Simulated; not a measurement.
# CrO3Zr, B3LYP: a self-consistent calculation at fixed positions

Program: an electronic-structure code (development build), plane waves with its own PAW datasets. The cell is a known structure type with other elements put in, then strained and with its atoms displaced. It was generated, and needn't be a real material.

## Input

Lengths are in Å, energies in eV and positions fractional. Keys for the starting density, mixing and convergence are left out.

```yaml
crystal:
  lattice:
    - [3.664067, 0.004894, -0.005568]
    - [0.004894, 3.618564, 0.005455]
    - [-0.005568, 0.005455, 3.63111]
  atoms:
    - { symbol: Cr, position: [0.507829, 0.49409, 0.511904], spin: 3.0 }
    - { symbol: O, position: [0.502887, 0.475234, 0.986672] }
    - { symbol: O, position: [0.990763, 0.509275, 0.511838] }
    - { symbol: O, position: [0.484914, 0.004691, 0.502559] }
    - { symbol: Zr, position: [0.994049, 0.004958, 0.998213] }
kpoints:
  mp_grid: { grid: [5, 5, 5], shift: [0, 0, 0] }
magnetization:
  spin_polarized: true
scf:
  occupations: { method: fermi_dirac, width: 0.0671 }
hamiltonian:
  pseudopotentials: { kind: paw }
  xc: b3lyp
basis:
  ecutwfc: 420
```

## Result

- Free energy: -9288.7613 eV per cell, -1857.7523 eV per atom (its zero depends on the PAW datasets)
- Energy extrapolated to zero smearing: -9288.7604 eV per cell
- Valence electrons: 44
- k-points at the start of the run: 63
- Spin: collinear
- Total spin moment of the cell: about 3.0 μB

Electrons near each atom are the smooth valence density's integral over a sphere (radii in Å: Cr 1.40, O 0.95, Zr 1.40). The spheres may overlap, only waves up to 11 Å⁻¹ are summed, and the values aren't ionic charges. The spin moments are the program's own, from other spheres that don't overlap.

| Atom | Electrons | Spin moment, μB |
|---|---|---|
| Cr 1 | 16.15 | 2.03 |
| O 2 | 5.92 | 0.05 |
| O 3 | 5.90 | 0.05 |
| O 4 | 5.91 | 0.05 |
| Zr 5 | 9.71 | 0.08 |

Long-wave Fourier components of the smooth valence density, as its integral over the cell times exp(-iG·r), in electrons:

| h k l | d, Å | Re | Im |
|---|---|---|---|
| 1 0 0 | 3.664 | -8.34 | 0.69 |
| 0 0 1 | 3.631 | -8.33 | 1.73 |
| 0 1 0 | 3.619 | -8.27 | -1.24 |
| 1 0 -1 | 2.583 | 9.20 | 0.67 |
| 1 1 0 | 2.578 | 9.12 | 0.21 |
| 1 0 1 | 2.575 | 9.07 | -0.68 |
| 1 -1 0 | 2.571 | 9.08 | -2.08 |
| 0 1 1 | 2.567 | 9.18 | -1.74 |
| 0 1 -1 | 2.559 | 9.03 | 0.55 |
| 1 -1 -1 | 2.103 | 6.10 | 0.53 |
| 1 1 -1 | 2.102 | 6.28 | 0.23 |
| 1 1 1 | 2.102 | 6.23 | 1.32 |
| 1 -1 1 | 2.094 | 6.30 | 1.61 |
| 2 0 0 | 1.832 | 16.7 | 0.34 |

This state isn't known to be the ground state. A hybrid can settle in a wrong state on a partly filled d or f shell, so these values are doubtful.
